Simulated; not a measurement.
# Pd6Tl6Y6, r2SCAN: a self-consistent calculation at fixed positions

Program: an electronic-structure code (development build), plane waves with its own PAW datasets. The cell is a slab in vacuum. It was generated, and needn't be a real material.

## Input

Lengths are in Å, energies in eV and positions fractional. Keys for the starting density, mixing and convergence are left out.

```yaml
crystal:
  lattice:
    - [7.910419, 0.0, 0.0]
    - [4.082697, 6.802864, 0.0]
    - [0.0, 0.0, 20.148611]
  atoms:
    - { symbol: Pd, position: [0.999067, 0.002245, 0.133511] }
    - { symbol: Pd, position: [0.963431, 0.999212, 0.339173] }
    - { symbol: Tl, position: [0.247889, 0.790093, 0.041978] }
    - { symbol: Tl, position: [0.219932, 0.775032, 0.233166] }
    - { symbol: Tl, position: [0.701014, 0.028016, 0.031306] }
    - { symbol: Tl, position: [0.754212, 0.994302, 0.214628] }
    - { symbol: Tl, position: [0.014105, 0.249281, 0.053883] }
    - { symbol: Tl, position: [0.009864, 0.25465, 0.234824] }
    - { symbol: Pd, position: [0.339681, 0.327772, 0.035717] }
    - { symbol: Pd, position: [0.36212, 0.277892, 0.242848] }
    - { symbol: Pd, position: [0.684053, 0.674997, 0.046592] }
    - { symbol: Pd, position: [0.633948, 0.67472, 0.226455] }
    - { symbol: "Y", position: [0.583471, 0.416263, 0.142869] }
    - { symbol: "Y", position: [0.591798, 0.43242, 0.33314] }
    - { symbol: "Y", position: [0.37704, 0.01818, 0.139654] }
    - { symbol: "Y", position: [0.381019, 0.965526, 0.338364] }
    - { symbol: "Y", position: [0.033014, 0.545518, 0.135095] }
    - { symbol: "Y", position: [0.940006, 0.642608, 0.350238] }
kpoints:
  mp_grid: { grid: [3, 3, 1], shift: [0.5, 0.0, 0.0] }
magnetization:
  spin_polarized: false
scf:
  occupations: { method: gaussian, width: 0.0274 }
  lower_state_search: "off"
hamiltonian:
  pseudopotentials: { kind: paw }
  xc: r2scan
basis:
  ecutwfc: 500
```

## Result

- Free energy: -133825.5776 eV per cell, -7434.7543 eV per atom (its zero depends on the PAW datasets)
- Energy extrapolated to zero smearing: -133825.5775 eV per cell
- Valence electrons: 252
- k-points at the start of the run: 5
- Spin: not polarised

Electrons near each atom are the smooth valence density's integral over a sphere (radii in Å: Pd 1.40, Tl 1.40, Y 1.40). The spheres may overlap, only waves up to 11 Å⁻¹ are summed, and the values aren't ionic charges.

| Atom | Electrons |
|---|---|
| Pd 1 | 17.58 |
| Pd 2 | 17.17 |
| Tl 3 | 11.33 |
| Tl 4 | 11.43 |
| Tl 5 | 11.30 |
| Tl 6 | 11.43 |
| Tl 7 | 11.44 |
| Tl 8 | 11.41 |
| Pd 9 | 17.22 |
| Pd 10 | 17.26 |
| Pd 11 | 17.15 |
| Pd 12 | 17.28 |
| Y 13 | 8.73 |
| Y 14 | 8.64 |
| Y 15 | 8.83 |
| Y 16 | 8.65 |
| Y 17 | 8.77 |
| Y 18 | 8.61 |

Long-wave Fourier components of the smooth valence density, as the integral over the cell of the density times exp(-iG·r), in electrons:

| h k l | d, Å | Re | Im |
|---|---|---|---|
| 0 0 1 | 20.149 | 86.0 | -173 |
| 0 0 2 | 10.074 | -34.9 | -56.3 |
| 1 1 0 | 6.894 | 6.08 | -5.56 |
| 0 1 0 | 6.803 | 21.5 | -1.32 |
| 1 0 0 | 6.783 | 5.78 | 1.25 |
| 0 0 3 | 6.716 | 29.7 | -13.4 |
| 1 1 1 | 6.523 | -15.9 | -11.1 |
| 1 1 -1 | 6.523 | -2.19 | 7.96 |
| 0 1 1 | 6.445 | 0.06 | -23.2 |
| 0 1 -1 | 6.445 | 0.30 | 11.5 |
| 1 0 1 | 6.428 | -5.41 | -10.8 |
| 1 0 -1 | 6.428 | -8.00 | 3.61 |
| 1 1 2 | 5.689 | -16.6 | 10.6 |
| 1 1 -2 | 5.689 | -3.77 | -0.25 |

This state isn't known to be the ground state.
